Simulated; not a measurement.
# Cd2Cr4O8, r2SCAN: a self-consistent calculation at fixed positions

Program: an electronic-structure code (development build), plane waves with its own PAW datasets. The cell matches entry 9012440 of the Crystallography Open Database, at 0.999 times its volume per atom.

## Input

Lengths are in Å, energies in eV and positions fractional. Keys for the starting density, mixing and convergence are left out.

```yaml
crystal:
  lattice:
    - [0.0, 4.281727, 4.281727]
    - [4.281727, 0.0, 4.281727]
    - [4.281727, 4.281727, 0.0]
  atoms:
    - { symbol: Cd, position: [0.0, 0.0, 0.0] }
    - { symbol: Cd, position: [0.25, 0.25, 0.25] }
    - { symbol: Cr, position: [0.625, 0.625, 0.625] }
    - { symbol: Cr, position: [0.125, 0.625, 0.625] }
    - { symbol: Cr, position: [0.625, 0.625, 0.125] }
    - { symbol: Cr, position: [0.625, 0.125, 0.625] }
    - { symbol: O, position: [0.385, 0.385, 0.385] }
    - { symbol: O, position: [0.405, 0.865, 0.865] }
    - { symbol: O, position: [0.385, 0.385, 0.845] }
    - { symbol: O, position: [0.865, 0.405, 0.865] }
    - { symbol: O, position: [0.845, 0.385, 0.385] }
    - { symbol: O, position: [0.865, 0.865, 0.865] }
    - { symbol: O, position: [0.385, 0.845, 0.385] }
    - { symbol: O, position: [0.865, 0.865, 0.405] }
kpoints:
  mp_grid: { grid: [4, 4, 4], shift: [0.0, 0.0, 0.0] }
magnetization:
  spin_polarized: false
scf:
  occupations: { method: fermi_dirac }
  lower_state_search: "off"
hamiltonian:
  pseudopotentials: { kind: paw }
  xc: r2scan
basis:
  ecutwfc: 500
```

## Result

- Free energy: -34613.6971 eV per cell, -2472.4069 eV per atom (its zero depends on the PAW datasets)
- Energy extrapolated to zero smearing: -34613.3855 eV per cell
- Valence electrons: 144
- k-points at the start of the run: 8
- Spin: not polarised

Electrons near each atom are the smooth valence density's integral over a sphere (radii in Å: Cd 1.40, Cr 1.40, O 0.95). The spheres may overlap, only waves up to 11 Å⁻¹ are summed, and the values aren't ionic charges.

| Atom | Electrons |
|---|---|
| Cd 1 | 19.36 |
| Cd 2 | 19.36 |
| Cr 3 | 13.66 |
| Cr 4 | 13.66 |
| Cr 5 | 13.66 |
| Cr 6 | 13.66 |
| O 7 | 5.75 |
| O 8 | 5.75 |
| O 9 | 5.75 |
| O 10 | 5.75 |
| O 11 | 5.75 |
| O 12 | 5.75 |
| O 13 | 5.75 |
| O 14 | 5.75 |

Long-wave Fourier components of the smooth valence density, as its integral over the cell times exp(-iG·r), in electrons:

| h k l | d, Å | Re | Im |
|---|---|---|---|
| 0 0 1 | 4.944 | -2.52 | 2.52 |
| 0 1 0 | 4.944 | -2.52 | 2.52 |
| 1 0 0 | 4.944 | -2.52 | 2.52 |
| 1 1 1 | 4.944 | -2.52 | -2.52 |
| 0 1 -1 | 3.028 | 27.6 | 0.00 |
| 1 0 -1 | 3.028 | 27.6 | 0.00 |
| 1 1 2 | 3.028 | 27.6 | 0.00 |
| 1 2 1 | 3.028 | 27.6 | 0.00 |
| 1 -1 0 | 3.028 | 27.6 | 0.00 |
| 2 1 1 | 3.028 | 27.6 | 0.00 |
| 0 1 2 | 2.582 | 23.2 | 23.2 |
| 0 2 1 | 2.582 | 23.2 | 23.2 |
| 1 0 2 | 2.582 | 23.2 | 23.2 |
| 1 1 -1 | 2.582 | 23.2 | -23.2 |

This state isn't known to be the ground state.
